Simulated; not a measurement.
# VGa15N16, PBE +U: a self-consistent calculation at fixed positions

Program: an electronic-structure code (development build), plane waves with its own PAW datasets. The cell is a slab in vacuum. It was generated, and needn't be a real material.

## Input

Lengths are in Å, energies in eV and positions fractional. Keys for the starting density, mixing and convergence are left out.

```yaml
crystal:
  lattice:
    - [13.02131759, 0.0, 0.0]
    - [-6.5106588, 11.27679183, 0.0]
    - [0.0, 0.0, 12.0]
  atoms:
    - { symbol: V, position: [0.0, 0.0, 0.5], spin: 1.0 }
    - { symbol: Ga, position: [0.0, 0.25, 0.5] }
    - { symbol: Ga, position: [0.0, 0.5, 0.5] }
    - { symbol: Ga, position: [0.0, 0.75, 0.5] }
    - { symbol: Ga, position: [0.25, 0.0, 0.5] }
    - { symbol: Ga, position: [0.25, 0.25, 0.5] }
    - { symbol: Ga, position: [0.25, 0.5, 0.5] }
    - { symbol: Ga, position: [0.25, 0.75, 0.5] }
    - { symbol: Ga, position: [0.5, 0.0, 0.5] }
    - { symbol: Ga, position: [0.5, 0.25, 0.5] }
    - { symbol: Ga, position: [0.5, 0.5, 0.5] }
    - { symbol: Ga, position: [0.5, 0.75, 0.5] }
    - { symbol: Ga, position: [0.75, 0.0, 0.5] }
    - { symbol: Ga, position: [0.75, 0.25, 0.5] }
    - { symbol: Ga, position: [0.75, 0.5, 0.5] }
    - { symbol: Ga, position: [0.75, 0.75, 0.5] }
    - { symbol: "N", position: [0.083333333, 0.166666667, 0.5] }
    - { symbol: "N", position: [0.083333333, 0.416666667, 0.5] }
    - { symbol: "N", position: [0.083333333, 0.666666667, 0.5] }
    - { symbol: "N", position: [0.083333333, 0.916666667, 0.5] }
    - { symbol: "N", position: [0.333333333, 0.166666667, 0.5] }
    - { symbol: "N", position: [0.333333333, 0.416666667, 0.5] }
    - { symbol: "N", position: [0.333333333, 0.666666667, 0.5] }
    - { symbol: "N", position: [0.333333333, 0.916666667, 0.5] }
    - { symbol: "N", position: [0.583333333, 0.166666667, 0.5] }
    - { symbol: "N", position: [0.583333333, 0.416666667, 0.5] }
    - { symbol: "N", position: [0.583333333, 0.666666667, 0.5] }
    - { symbol: "N", position: [0.583333333, 0.916666667, 0.5] }
    - { symbol: "N", position: [0.833333333, 0.166666667, 0.5] }
    - { symbol: "N", position: [0.833333333, 0.416666667, 0.5] }
    - { symbol: "N", position: [0.833333333, 0.666666667, 0.5] }
    - { symbol: "N", position: [0.833333333, 0.916666667, 0.5] }
kpoints:
  mp_grid: { grid: [2, 2, 1], shift: [0.0, 0.0, 0.0] }
magnetization:
  spin_polarized: true
scf:
  occupations: { method: fermi_dirac, width: 0.0444 }
hamiltonian:
  pseudopotentials: { kind: paw }
  xc: pbe
  hubbard:
    projectors: all-electron-ortho-atomic
    sites: [{ species: V, l: d, u_eff: 5.93 }]
basis:
  ecutwfc: 420
total_charge: 1
```

## Result

- Free energy: -65798.0509 eV per cell, -2056.1891 eV per atom (its zero depends on the PAW datasets)
- Energy extrapolated to zero smearing: -65798.0509 eV per cell
- Valence electrons: 287
- k-points at the start of the run: 2
- Spin: collinear

Electrons near each atom are the smooth valence density's integral over a sphere (radii in Å: V 1.40, Ga 1.40, N 1.02). The spheres may overlap, only waves up to 11 Å⁻¹ are summed, and the values aren't ionic charges. The spin moments are the program's own, from other spheres that don't overlap.

| Atom | Electrons | Spin moment, μB |
|---|---|---|
| V 1 | 12.65 | 1.12 |
| Ga 2 | 12.74 | 0.00 |
| Ga 3 | 12.74 | 0.00 |
| Ga 4 | 12.74 | 0.00 |
| Ga 5 | 12.74 | 0.00 |
| Ga 6 | 12.74 | 0.00 |
| Ga 7 | 12.75 | 0.00 |
| Ga 8 | 12.75 | 0.00 |
| Ga 9 | 12.74 | 0.00 |
| Ga 10 | 12.74 | 0.00 |
| Ga 11 | 12.74 | 0.00 |
| Ga 12 | 12.75 | 0.00 |
| Ga 13 | 12.74 | 0.00 |
| Ga 14 | 12.74 | 0.00 |
| Ga 15 | 12.74 | 0.00 |
| Ga 16 | 12.74 | 0.00 |
| N 17 | 4.98 | -0.15 |
| N 18 | 4.95 | -0.01 |
| N 19 | 4.95 | -0.01 |
| N 20 | 4.98 | -0.15 |
| N 21 | 4.95 | 0.00 |
| N 22 | 4.95 | -0.01 |
| N 23 | 4.95 | 0.00 |
| N 24 | 4.95 | -0.01 |
| N 25 | 4.95 | 0.00 |
| N 26 | 4.95 | 0.00 |
| N 27 | 4.95 | -0.01 |
| N 28 | 4.95 | -0.01 |
| N 29 | 4.95 | 0.00 |
| N 30 | 4.95 | 0.00 |
| N 31 | 4.95 | 0.00 |
| N 32 | 4.98 | -0.15 |

Eigenvalues of the Hubbard occupation matrices (spin up; spin down):

- V 1 3d: 0.35 0.35 0.38 0.38 0.96; 0.06 0.12 0.12 0.25 0.25

Long-wave Fourier components of the smooth valence density, as its integral over the cell times exp(-iG·r), in electrons:

| h k l | d, Å | Re | Im |
|---|---|---|---|
| 0 0 1 | 12.000 | -279 | 0.00 |
| 1 0 0 | 11.277 | -0.30 | 0.02 |
| 1 -1 0 | 11.277 | -0.30 | -0.02 |
| 0 1 0 | 11.277 | -0.30 | -0.02 |
| 1 0 1 | 8.218 | 0.33 | -0.01 |
| 1 0 -1 | 8.218 | 0.33 | -0.01 |
| 1 -1 1 | 8.218 | 0.33 | 0.01 |
| 1 -1 -1 | 8.218 | 0.33 | 0.01 |
| 0 1 1 | 8.218 | 0.33 | 0.01 |
| 0 1 -1 | 8.218 | 0.33 | 0.01 |
| 2 -1 0 | 6.511 | -0.33 | 0.00 |
| 1 1 0 | 6.511 | -0.33 | 0.00 |
| 1 -2 0 | 6.511 | -0.33 | 0.00 |
| 0 0 2 | 6.000 | 258 | 0.00 |

This state isn't known to be the ground state.
